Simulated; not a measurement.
# Bi2O9SrTa2, r2SCAN: a self-consistent calculation at fixed positions

Program: an electronic-structure code (development build), plane waves with its own PAW datasets. The cell is strained, with displaced atoms. It was generated, and needn't be a real material.

## Input

Lengths are in Å, energies in eV and positions fractional. Keys for the starting density, mixing and convergence are left out.

```yaml
crystal:
  lattice:
    - [-1.97554335, 1.88040646, 12.56945969]
    - [1.93177449, -1.997384, 12.58089436]
    - [1.99555903, 2.01739968, -12.58773074]
  atoms:
    - { symbol: Bi, position: [0.1989915, 0.19725117, 0.99300778] }
    - { symbol: Bi, position: [0.80246366, 0.7965794, 0.99914071] }
    - { symbol: O, position: [0.50162186, 0.50037614, 0.99815482] }
    - { symbol: O, position: [0.35248986, 0.35378974, 0.009529] }
    - { symbol: O, position: [0.6568591, 0.63875201, 0.99014615] }
    - { symbol: Sr, position: [0.00142144, 0.99632774, 0.9986607] }
    - { symbol: O, position: [0.75361297, 0.25188636, 0.50538233] }
    - { symbol: O, position: [0.24725295, 0.75039252, 0.49791229] }
    - { symbol: O, position: [0.57409181, 0.06585184, 0.49354693] }
    - { symbol: O, position: [0.07165393, 0.58796705, 0.50557875] }
    - { symbol: O, position: [0.42045767, 0.90756441, 0.48362224] }
    - { symbol: O, position: [0.94313054, 0.42517959, 0.52166004] }
    - { symbol: Ta, position: [0.4166122, 0.41389227, 0.0004005] }
    - { symbol: Ta, position: [0.58670438, 0.58436423, 0.00191358] }
kpoints:
  mp_grid: { grid: [5, 5, 6], shift: [0.5, 0.5, 0.0] }
magnetization:
  spin_polarized: false
scf:
  occupations: { method: fermi_dirac }
  lower_state_search: "off"
hamiltonian:
  pseudopotentials: { kind: paw }
  xc: r2scan
basis:
  ecutwfc: 500
```

## Result

- Free energy: -53393.9820 eV per cell, -3813.8559 eV per atom (its zero depends on the PAW datasets)
- Energy extrapolated to zero smearing: -53393.9812 eV per cell
- Valence electrons: 120
- k-points at the start of the run: 76
- Spin: not polarised

Electrons near each atom are the smooth valence density's integral over a sphere (radii in Å: Bi 1.40, O 0.95, Sr 1.40, Ta 1.40). The spheres may overlap, only waves up to 11 Å⁻¹ are summed, and the values aren't ionic charges.

| Atom | Electrons |
|---|---|
| Bi 1 | 12.52 |
| Bi 2 | 12.50 |
| O 3 | 5.78 |
| O 4 | 5.92 |
| O 5 | 5.87 |
| Sr 6 | 8.05 |
| O 7 | 5.70 |
| O 8 | 5.70 |
| O 9 | 5.85 |
| O 10 | 5.87 |
| O 11 | 5.86 |
| O 12 | 5.87 |
| Ta 13 | 12.65 |
| Ta 14 | 12.50 |

Long-wave Fourier components of the smooth valence density, as the integral over the cell of the density times exp(-iG·r), in electrons:

| h k l | d, Å | Re | Im |
|---|---|---|---|
| 1 1 -1 | 12.575 | 2.06 | 0.35 |
| 2 2 -2 | 6.287 | 5.34 | -0.46 |
| 3 3 -3 | 4.192 | -21.6 | -1.59 |
| 1 0 -1 | 3.882 | -12.8 | -0.83 |
| 0 1 0 | 3.878 | -13.7 | 1.19 |
| 0 1 -1 | 3.857 | -14.3 | 0.10 |
| 1 0 0 | 3.846 | -12.4 | -0.32 |
| 2 1 -2 | 3.561 | -3.65 | 0.25 |
| 1 2 -1 | 3.552 | -3.78 | 0.50 |
| 1 2 -2 | 3.547 | -4.78 | 0.62 |
| 2 1 -1 | 3.522 | -3.67 | -0.16 |
| 4 4 -4 | 3.144 | -12.3 | -0.74 |
| 3 2 -3 | 3.101 | 27.1 | -0.19 |
| 2 3 -3 | 3.095 | 26.3 | 0.37 |

This state isn't known to be the ground state.
